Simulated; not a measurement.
# Ta2Se6Pd2, a composed functional: a self-consistent calculation at fixed positions

Program: an electronic-structure code (development build), plane waves with its own PAW datasets. The cell is a known structure type with other elements put in, at an estimated volume. It was generated, and needn't be a real material.

## Input

Lengths are in Å, energies in eV and positions fractional. Keys for the starting density, mixing and convergence are left out.

```yaml
crystal:
  lattice:
    - [3.44873855, 0.0, 0.0]
    - [1.72436928, -7.18293956, 0.0]
    - [0.0, 0.0, -7.91672261]
  atoms:
    - { symbol: Ta, position: [0.2621, 0.4758, 0.75] }
    - { symbol: Ta, position: [0.7379, 0.5242, 0.25] }
    - { symbol: Se, position: [0.893, 0.214, 0.75] }
    - { symbol: Se, position: [0.107, 0.786, 0.25] }
    - { symbol: Pd, position: [0.0, 0.0, 0.5] }
    - { symbol: Pd, position: [0.0, 0.0, 0.0] }
    - { symbol: Se, position: [0.672, 0.656, 0.575] }
    - { symbol: Se, position: [0.328, 0.344, 0.075] }
    - { symbol: Se, position: [0.328, 0.344, 0.425] }
    - { symbol: Se, position: [0.672, 0.656, 0.925] }
kpoints:
  mp_grid: { grid: [5, 3, 3], shift: [0.5, 0.5, 0.0] }
magnetization:
  spin_polarized: false
scf:
  occupations: { method: fermi_dirac, width: 0.0894 }
  lower_state_search: "off"
hamiltonian:
  pseudopotentials: { kind: paw }
  xc: { exchange: slater, correlation: vwn5 }
basis:
  ecutwfc: 420
```

## Result

- Free energy: -65362.9020 eV per cell, -6536.2902 eV per atom (its zero depends on the PAW datasets)
- Energy extrapolated to zero smearing: -65362.8194 eV per cell
- Valence electrons: 158
- k-points at the start of the run: 16
- Spin: not polarised

Electrons near each atom are the smooth valence density's integral over a sphere (radii in Å: Ta 1.40, Se 1.40, Pd 1.40). The spheres may overlap, only waves up to 11 Å⁻¹ are summed, and the values aren't ionic charges.

| Atom | Electrons |
|---|---|
| Ta 1 | 11.48 |
| Ta 2 | 11.48 |
| Se 3 | 15.26 |
| Se 4 | 15.26 |
| Pd 5 | 17.14 |
| Pd 6 | 17.14 |
| Se 7 | 15.19 |
| Se 8 | 15.19 |
| Se 9 | 15.19 |
| Se 10 | 15.19 |

Long-wave Fourier components of the smooth valence density, as its integral over the cell times exp(-iG·r), in electrons:

| h k l | d, Å | Re | Im |
|---|---|---|---|
| 0 1 0 | 7.183 | -15.5 | 0.00 |
| 0 1 1 | 5.320 | 9.19 | 0.00 |
| 0 1 -1 | 5.320 | -9.19 | 0.00 |
| 0 0 2 | 3.958 | 15.1 | 0.00 |
| 0 2 0 | 3.591 | 1.50 | 0.00 |
| 0 1 2 | 3.467 | 20.1 | 0.00 |
| 0 1 -2 | 3.467 | 20.1 | 0.00 |
| 1 0 0 | 3.353 | 20.4 | 0.00 |
| 1 1 0 | 3.353 | 20.4 | 0.00 |
| 0 2 1 | 3.271 | 24.8 | 0.00 |
| 0 2 -1 | 3.271 | -24.8 | 0.00 |
| 1 1 1 | 3.088 | 18.0 | 0.00 |
| 1 1 -1 | 3.088 | -18.0 | 0.00 |
| 1 0 1 | 3.088 | -18.0 | 0.00 |

This state isn't known to be the ground state.
